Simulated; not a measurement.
# Eu6P8, PBE: a self-consistent calculation at fixed positions

Program: an electronic-structure code (development build), plane waves with its own PAW datasets. The cell is strained, with displaced atoms. It was generated, and needn't be a real material.

## Input

Lengths are in Å, energies in eV and positions fractional. Keys for the starting density, mixing and convergence are left out.

```yaml
crystal:
  lattice:
    - [-6.704548, 0.009852, 2.917894]
    - [0.056726, 0.091707, 5.974686]
    - [0.072141, 8.501299, 3.123873]
  atoms:
    - { symbol: Eu, position: [0.500461, 0.159196, 0.165967] }
    - { symbol: Eu, position: [0.502827, 0.822423, 0.828109] }
    - { symbol: Eu, position: [0.997565, 0.910875, 0.674627] }
    - { symbol: Eu, position: [0.001425, 0.578813, 0.348187] }
    - { symbol: P, position: [0.841124, 0.840076, 0.997567] }
    - { symbol: P, position: [0.159185, 0.67665, 0.000418] }
    - { symbol: P, position: [0.661551, 0.932258, 0.498531] }
    - { symbol: P, position: [0.322926, 0.091715, 0.498335] }
    - { symbol: P, position: [0.308485, 0.439536, 0.842897] }
    - { symbol: P, position: [0.671768, 0.601062, 0.149535] }
    - { symbol: P, position: [0.187946, 0.993753, 0.343914] }
    - { symbol: P, position: [0.825612, 0.515121, 0.658303] }
    - { symbol: Eu, position: [0.00627, 0.247069, 0.003196] }
    - { symbol: Eu, position: [0.499203, 0.501973, 0.499321] }
kpoints:
  mp_grid: { grid: [3, 4, 2], shift: [0.5, 0.0, 0.5] }
magnetization:
  spin_polarized: false
scf:
  occupations: { method: fermi_dirac }
  lower_state_search: "off"
hamiltonian:
  pseudopotentials: { kind: paw }
  xc: pbe
basis:
  ecutwfc: 420
```

## Result

- Free energy: -58619.3228 eV per cell, -4187.0945 eV per atom (its zero depends on the PAW datasets)
- Energy extrapolated to zero smearing: -58616.8126 eV per cell
- Valence electrons: 142
- k-points at the start of the run: 12
- Spin: not polarised

Electrons near each atom are the smooth valence density's integral over a sphere (radii in Å: Eu 1.40, P 1.39). The spheres may overlap, only waves up to 11 Å⁻¹ are summed, and the values aren't ionic charges.

| Atom | Electrons |
|---|---|
| Eu 1 | 14.75 |
| Eu 2 | 14.75 |
| Eu 3 | 14.78 |
| Eu 4 | 14.75 |
| P 5 | 4.82 |
| P 6 | 4.82 |
| P 7 | 4.68 |
| P 8 | 4.80 |
| P 9 | 4.59 |
| P 10 | 4.54 |
| P 11 | 4.64 |
| P 12 | 4.53 |
| Eu 13 | 14.73 |
| Eu 14 | 14.73 |

Long-wave Fourier components of the smooth valence density, as its integral over the cell times exp(-iG·r), in electrons:

| h k l | d, Å | Re | Im |
|---|---|---|---|
| 0 0 1 | 8.452 | -0.76 | 1.20 |
| 1 0 0 | 6.732 | 0.48 | -0.82 |
| 1 0 -1 | 5.292 | 4.41 | -1.28 |
| 0 1 1 | 5.280 | -7.12 | -1.43 |
| 1 0 1 | 5.240 | 3.12 | 1.12 |
| 1 1 1 | 5.198 | 0.39 | 7.17 |
| 0 1 0 | 5.179 | -0.20 | 8.11 |
| 1 1 0 | 5.125 | -7.38 | -0.25 |
| 0 0 2 | 4.226 | 7.82 | 0.91 |
| 0 1 2 | 4.002 | -28.7 | -28.3 |
| 1 1 2 | 3.954 | 22.8 | -23.7 |
| 0 1 -1 | 3.872 | 28.6 | -23.8 |
| 1 1 -1 | 3.859 | -22.9 | -26.3 |
| 1 0 -2 | 3.595 | -6.63 | -2.08 |

This state isn't known to be the ground state.
